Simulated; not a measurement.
# SmPt5, a composed functional: a self-consistent calculation at fixed positions

Program: an electronic-structure code (development build), plane waves with its own PAW datasets. The cell is a slab in vacuum. It was generated, and needn't be a real material.

## Input

Lengths are in Å, energies in eV and positions fractional. Keys for the starting density, mixing and convergence are left out.

```yaml
crystal:
  lattice:
    - [4.392073, 0.0, 0.0]
    - [-0.132151, -5.191556, 0.0]
    - [0.0, 0.0, 20.17189011]
  atoms:
    - { symbol: Sm, position: [0.999466, 0.921864, 0.42137846], spin: 5.0 }
    - { symbol: Pt, position: [0.467336, 0.671038, 0.5407426] }
    - { symbol: Pt, position: [0.476195, 0.184677, 0.54114168] }
    - { symbol: Pt, position: [0.491075, 0.417434, 0.4235998] }
    - { symbol: Pt, position: [0.984074, 0.41661, 0.50063243] }
    - { symbol: Pt, position: [0.979668, 0.913568, 0.57862154] }
kpoints:
  mp_grid: { grid: [4, 4, 1], shift: [0.0, 0.5, 0.0] }
magnetization:
  spin_polarized: true
scf:
  occupations: { method: fermi_dirac }
hamiltonian:
  pseudopotentials: { kind: paw }
  xc: { exchange: r2scan, correlation: pbe }
efield:
  axis: 3
  dipole_correction: true
basis:
  ecutwfc: 500
```

## Result

- Free energy: -70929.5858 eV per cell, -11821.5976 eV per atom (its zero depends on the PAW datasets)
- Energy extrapolated to zero smearing: -70929.4613 eV per cell
- Valence electrons: 106
- k-points at the start of the run: 8
- Spin: collinear
- Total spin moment of the cell: about 5.8 μB

Electrons near each atom are the smooth valence density's integral over a sphere (radii in Å: Sm 1.40, Pt 1.40). The spheres may overlap, only waves up to 11 Å⁻¹ are summed, and the values aren't ionic charges. The spin moments are the program's own, from other spheres that don't overlap.

| Atom | Electrons | Spin moment, μB |
|---|---|---|
| Sm 1 | 13.59 | 5.57 |
| Pt 2 | 17.12 | -0.02 |
| Pt 3 | 17.12 | 0.00 |
| Pt 4 | 16.96 | -0.03 |
| Pt 5 | 17.11 | -0.06 |
| Pt 6 | 16.89 | -0.05 |

Long-wave Fourier components of the smooth valence density, as its integral over the cell times exp(-iG·r), in electrons:

| h k l | d, Å | Re | Im |
|---|---|---|---|
| 0 0 1 | 20.172 | -97.5 | 1.95 |
| 0 0 2 | 10.086 | 74.5 | -4.87 |
| 0 0 3 | 6.724 | -44.2 | 9.02 |
| 0 1 0 | 5.192 | -3.58 | -2.02 |
| 0 0 4 | 5.043 | 14.5 | -13.9 |
| 0 1 1 | 5.028 | 0.61 | 9.39 |
| 0 1 -1 | 5.028 | 8.97 | -3.97 |
| 0 1 2 | 4.616 | -0.84 | -15.9 |
| 0 1 -2 | 4.616 | -15.1 | 6.86 |
| 1 0 0 | 4.391 | -2.43 | -2.52 |
| 1 0 1 | 4.290 | 2.93 | 3.26 |
| 1 0 -1 | 4.290 | 2.79 | 1.66 |
| 0 1 3 | 4.109 | 3.87 | 19.6 |
| 0 1 -3 | 4.109 | 20.0 | -6.09 |

This state isn't known to be the ground state. An open f shell has many self-consistent states, and a run often ends in a higher one.
